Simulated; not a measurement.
# O2SeV2, a composed functional: a self-consistent calculation at fixed positions

Program: an electronic-structure code (development build), plane waves with its own PAW datasets. The cell is a known structure type with other elements put in, then strained and with its atoms displaced. It was generated, and needn't be a real material.

## Input

Lengths are in Å, energies in eV and positions fractional. Keys for the starting density, mixing and convergence are left out.

```yaml
crystal:
  lattice:
    - [0.03266, 3.362145, -0.002988]
    - [3.327882, 0.03266, 0.032763]
    - [1.628456, 1.702129, -5.596923]
  atoms:
    - { symbol: O, position: [0.284423, 0.74378, 0.508179], spin: 0.0 }
    - { symbol: O, position: [0.780648, 0.275212, 0.486889], spin: 0.0 }
    - { symbol: Se, position: [0.002128, 0.009579, 0.010499], spin: 0.0 }
    - { symbol: V, position: [0.341857, 0.341157, 0.312132], spin: 2.0 }
    - { symbol: V, position: [0.661727, 0.632655, 0.678422], spin: 2.0 }
kpoints:
  mp_grid: { grid: [6, 6, 3], shift: [0, 0, 0] }
magnetization:
  spin_polarized: true
scf:
  occupations: { method: fermi_dirac }
hamiltonian:
  pseudopotentials: { kind: paw }
  xc: { exchange: pbesol, correlation: pbesol, exx: { coeff: 0.281 } }
basis:
  ecutwfc: 420
```

## Result

- Free energy: -12356.0026 eV per cell, -2471.2005 eV per atom (its zero depends on the PAW datasets)
- Energy extrapolated to zero smearing: -12356.0019 eV per cell
- Valence electrons: 54
- k-points at the start of the run: 56
- Spin: collinear
- Total spin moment of the cell: about 4.0 μB

Electrons near each atom are the smooth valence density's integral over a sphere (radii in Å: O 0.95, Se 1.40, V 1.40). The spheres may overlap, only waves up to 11 Å⁻¹ are summed, and the values aren't ionic charges. The spin moments are the program's own, from other spheres that don't overlap.

| Atom | Electrons | Spin moment, μB |
|---|---|---|
| O 1 | 5.89 | -0.03 |
| O 2 | 5.90 | -0.03 |
| Se 3 | 15.12 | -0.06 |
| V 4 | 12.62 | 1.50 |
| V 5 | 12.82 | 1.47 |

Long-wave Fourier components of the smooth valence density, as its integral over the cell times exp(-iG·r), in electrons:

| h k l | d, Å | Re | Im |
|---|---|---|---|
| 0 0 1 | 5.611 | -6.00 | -1.39 |
| 1 0 1 | 3.222 | 2.62 | -1.22 |
| 1 0 0 | 3.219 | 2.10 | -0.04 |
| 0 1 0 | 3.207 | 0.02 | -1.51 |
| 0 1 1 | 3.173 | 3.47 | -2.36 |
| 0 0 2 | 2.805 | 8.55 | -1.75 |
| 0 1 -1 | 2.510 | 24.8 | 0.69 |
| 1 0 2 | 2.503 | 22.5 | -0.51 |
| 1 0 -1 | 2.498 | 23.2 | 0.00 |
| 0 1 2 | 2.463 | 23.4 | 0.18 |
| 1 1 1 | 2.388 | 15.5 | 2.01 |
| 1 -1 0 | 2.342 | 15.2 | 0.22 |
| 1 1 0 | 2.207 | 10.8 | -2.78 |
| 1 1 2 | 2.188 | 9.01 | -4.11 |

This state isn't known to be the ground state.
